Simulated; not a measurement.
# SbBO4, r2SCAN: a self-consistent calculation at fixed positions

Program: an electronic-structure code (development build), plane waves with its own PAW datasets. The cell is a known structure type with other elements put in, then strained and with its atoms displaced. It was generated, and needn't be a real material.

## Input

Lengths are in Å, energies in eV and positions fractional. Keys for the starting density, mixing and convergence are left out.

```yaml
crystal:
  lattice:
    - [0.010431, 4.601897, -0.117196]
    - [4.657571, 0.010431, -0.021493]
    - [2.350384, 2.395494, -3.682143]
  atoms:
    - { symbol: Sb, position: [0.997992, 0.997033, 0.996149] }
    - { symbol: B, position: [0.745776, 0.249668, 0.491188] }
    - { symbol: O, position: [0.40631, 0.297854, 0.70517] }
    - { symbol: O, position: [0.709313, 0.129285, 0.271458] }
    - { symbol: O, position: [0.888658, 0.982614, 0.705942] }
    - { symbol: O, position: [0.015036, 0.600404, 0.282574] }
kpoints:
  mp_grid: { grid: [5, 5, 5], shift: [0.0, 0.0, 0.5] }
magnetization:
  spin_polarized: false
scf:
  occupations: { method: fermi_dirac, width: 0.0184 }
  lower_state_search: "off"
hamiltonian:
  pseudopotentials: { kind: paw }
  xc: r2scan
basis:
  ecutwfc: 500
```

## Result

- Free energy: -8928.1233 eV per cell, -1488.0205 eV per atom (its zero depends on the PAW datasets)
- Energy extrapolated to zero smearing: -8928.1233 eV per cell
- Valence electrons: 42
- k-points at the start of the run: 63
- Spin: not polarised

Electrons near each atom are the smooth valence density's integral over a sphere (radii in Å: Sb 1.40, B 1.15, O 0.95). The spheres may overlap, only waves up to 11 Å⁻¹ are summed, and the values aren't ionic charges.

| Atom | Electrons |
|---|---|
| Sb 1 | 15.37 |
| B 2 | 4.24 |
| O 3 | 6.04 |
| O 4 | 5.99 |
| O 5 | 5.90 |
| O 6 | 5.96 |

Long-wave Fourier components of the smooth valence density, as its integral over the cell times exp(-iG·r), in electrons:

| h k l | d, Å | Re | Im |
|---|---|---|---|
| 1 0 1 | 3.969 | 13.7 | -5.92 |
| 0 1 1 | 3.930 | 13.0 | 7.11 |
| 0 1 0 | 3.898 | 13.2 | -6.37 |
| 1 0 0 | 3.793 | 13.5 | 6.49 |
| 0 0 1 | 3.609 | 4.01 | -0.07 |
| 1 1 1 | 3.279 | 7.35 | -0.14 |
| 1 -1 0 | 3.265 | 7.47 | -0.60 |
| 1 1 2 | 2.479 | 9.07 | -12.1 |
| 1 -1 1 | 2.457 | 7.72 | 13.3 |
| 1 -1 -1 | 2.387 | 7.09 | -12.4 |
| 1 1 0 | 2.378 | 8.51 | 12.4 |
| 0 2 1 | 2.329 | -2.47 | 0.50 |
| 2 0 1 | 2.299 | -2.32 | 0.48 |
| 1 0 2 | 2.177 | 3.73 | -1.07 |

This state isn't known to be the ground state.
